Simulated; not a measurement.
# N4Be4Ca2, r2SCAN: a self-consistent calculation at fixed positions

Program: an electronic-structure code (development build), plane waves with its own PAW datasets. The cell is strained, with displaced atoms. It was generated, and needn't be a real material.

## Input

Lengths are in Å, energies in eV and positions fractional. Keys for the starting density, mixing and convergence are left out.

```yaml
crystal:
  lattice:
    - [-2.943854, 2.996031, 3.598767]
    - [2.79718, -2.991889, 3.476849]
    - [2.75779, 2.805826, -3.595419]
  atoms:
    - { symbol: "N", position: [0.331394, 0.813286, 0.135007] }
    - { symbol: "N", position: [0.836999, 0.634206, 0.503581] }
    - { symbol: "N", position: [0.60294, 0.142302, 0.809852] }
    - { symbol: "N", position: [0.159253, 0.290368, 0.475695] }
    - { symbol: Be, position: [0.869199, 0.370093, 0.28137] }
    - { symbol: Be, position: [0.390527, 0.125449, 0.527714] }
    - { symbol: Be, position: [0.114282, 0.599037, 0.739676] }
    - { symbol: Be, position: [0.642794, 0.913846, 0.526375] }
    - { symbol: Ca, position: [0.236037, 0.250262, 0.971393] }
    - { symbol: Ca, position: [0.76426, 0.76118, 0.01702] }
kpoints:
  mp_grid: { grid: [4, 4, 5], shift: [0.5, 0.5, 0.0] }
magnetization:
  spin_polarized: false
scf:
  occupations: { method: fermi_dirac }
  lower_state_search: "off"
hamiltonian:
  pseudopotentials: { kind: paw }
  xc: r2scan
basis:
  ecutwfc: 500
```

## Result

- Free energy: -5565.7038 eV per cell, -556.5704 eV per atom (its zero depends on the PAW datasets)
- Energy extrapolated to zero smearing: -5565.7038 eV per cell
- Valence electrons: 48
- k-points at the start of the run: 40
- Spin: not polarised

Electrons near each atom are the smooth valence density's integral over a sphere (radii in Å: N 1.02, Be 1.31, Ca 1.40). The spheres may overlap, only waves up to 11 Å⁻¹ are summed, and the values aren't ionic charges.

| Atom | Electrons |
|---|---|
| N 1 | 5.01 |
| N 2 | 5.08 |
| N 3 | 5.17 |
| N 4 | 5.01 |
| Be 5 | 3.82 |
| Be 6 | 4.27 |
| Be 7 | 4.07 |
| Be 8 | 3.11 |
| Ca 9 | 8.47 |
| Ca 10 | 8.47 |

Long-wave Fourier components of the smooth valence density, as the integral over the cell of the density times exp(-iG·r), in electrons:

| h k l | d, Å | Re | Im |
|---|---|---|---|
| 0 1 -1 | 4.483 | -1.01 | 1.32 |
| 1 0 0 | 4.479 | 0.28 | -1.00 |
| 1 0 -1 | 4.454 | -2.38 | 0.25 |
| 0 1 0 | 4.276 | 0.97 | -0.67 |
| 1 -1 0 | 4.142 | 7.48 | -1.03 |
| 0 0 1 | 3.880 | 7.39 | 1.02 |
| 1 1 -1 | 3.535 | 6.11 | 4.06 |
| 1 -1 1 | 2.896 | 5.65 | 0.60 |
| 1 -1 -1 | 2.771 | 2.67 | 1.74 |
| 2 0 -1 | 2.731 | -13.7 | -1.34 |
| 1 1 -2 | 2.653 | -12.6 | 0.09 |
| 0 2 -1 | 2.649 | -14.5 | 1.51 |
| 1 1 0 | 2.575 | -14.6 | -0.34 |
| 2 -1 0 | 2.488 | 10.9 | 0.03 |

This state isn't known to be the ground state.
